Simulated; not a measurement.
# Ag3SPb, PBE: a self-consistent calculation at fixed positions

Program: an electronic-structure code (development build), plane waves with its own PAW datasets. The cell is a known structure type with other elements put in, then strained and with its atoms displaced. It was generated, and needn't be a real material.

## Input

Lengths are in Å, energies in eV and positions fractional. Keys for the starting density, mixing and convergence are left out.

```yaml
crystal:
  lattice:
    - [4.678723, -0.017697, 0.015557]
    - [-0.017697, 4.68697, -0.027188]
    - [0.015557, -0.027188, 4.561406]
  atoms:
    - { symbol: Ag, position: [0.463839, 0.551486, 0.980367] }
    - { symbol: Ag, position: [0.985731, 0.51359, 0.519298] }
    - { symbol: Ag, position: [0.501014, 0.044233, 0.516008] }
    - { symbol: S, position: [0.526409, 0.451365, 0.509661] }
    - { symbol: Pb, position: [0.979128, 0.97574, 0.00242] }
kpoints:
  mp_grid: { grid: [4, 4, 4], shift: [0.0, 0.0, 0.5] }
magnetization:
  spin_polarized: false
scf:
  occupations: { method: fermi_dirac }
  lower_state_search: "off"
hamiltonian:
  pseudopotentials: { kind: paw }
  xc: pbe
basis:
  ecutwfc: 420
```

## Result

- Free energy: -35576.1605 eV per cell, -7115.2321 eV per atom (its zero depends on the PAW datasets)
- Energy extrapolated to zero smearing: -35576.1255 eV per cell
- Valence electrons: 77
- k-points at the start of the run: 32
- Spin: not polarised

Electrons near each atom are the smooth valence density's integral over a sphere (radii in Å: Ag 1.40, S 1.32, Pb 1.40). The spheres may overlap, only waves up to 11 Å⁻¹ are summed, and the values aren't ionic charges.

| Atom | Electrons |
|---|---|
| Ag 1 | 18.25 |
| Ag 2 | 18.26 |
| Ag 3 | 18.55 |
| S 4 | 6.50 |
| Pb 5 | 11.98 |

Long-wave Fourier components of the smooth valence density, as its integral over the cell times exp(-iG·r), in electrons:

| h k l | d, Å | Re | Im |
|---|---|---|---|
| 0 1 0 | 4.687 | -9.26 | 2.36 |
| 1 0 0 | 4.678 | -9.25 | 0.03 |
| 0 0 1 | 4.561 | -9.40 | 5.49 |
| 1 -1 0 | 3.324 | -3.84 | -0.50 |
| 1 1 0 | 3.299 | -2.10 | 5.14 |
| 0 1 -1 | 3.288 | -1.03 | 11.1 |
| 1 0 1 | 3.277 | -1.70 | -5.36 |
| 1 0 -1 | 3.255 | -2.14 | -2.08 |
| 0 1 1 | 3.250 | -1.51 | 6.67 |
| 1 -1 1 | 2.703 | 36.8 | 10.8 |
| 1 1 -1 | 2.678 | 38.1 | -1.73 |
| 1 -1 -1 | 2.670 | 36.7 | 13.2 |
| 1 1 1 | 2.668 | 37.7 | -3.81 |
| 0 2 0 | 2.343 | 33.1 | -10.8 |

This state isn't known to be the ground state.
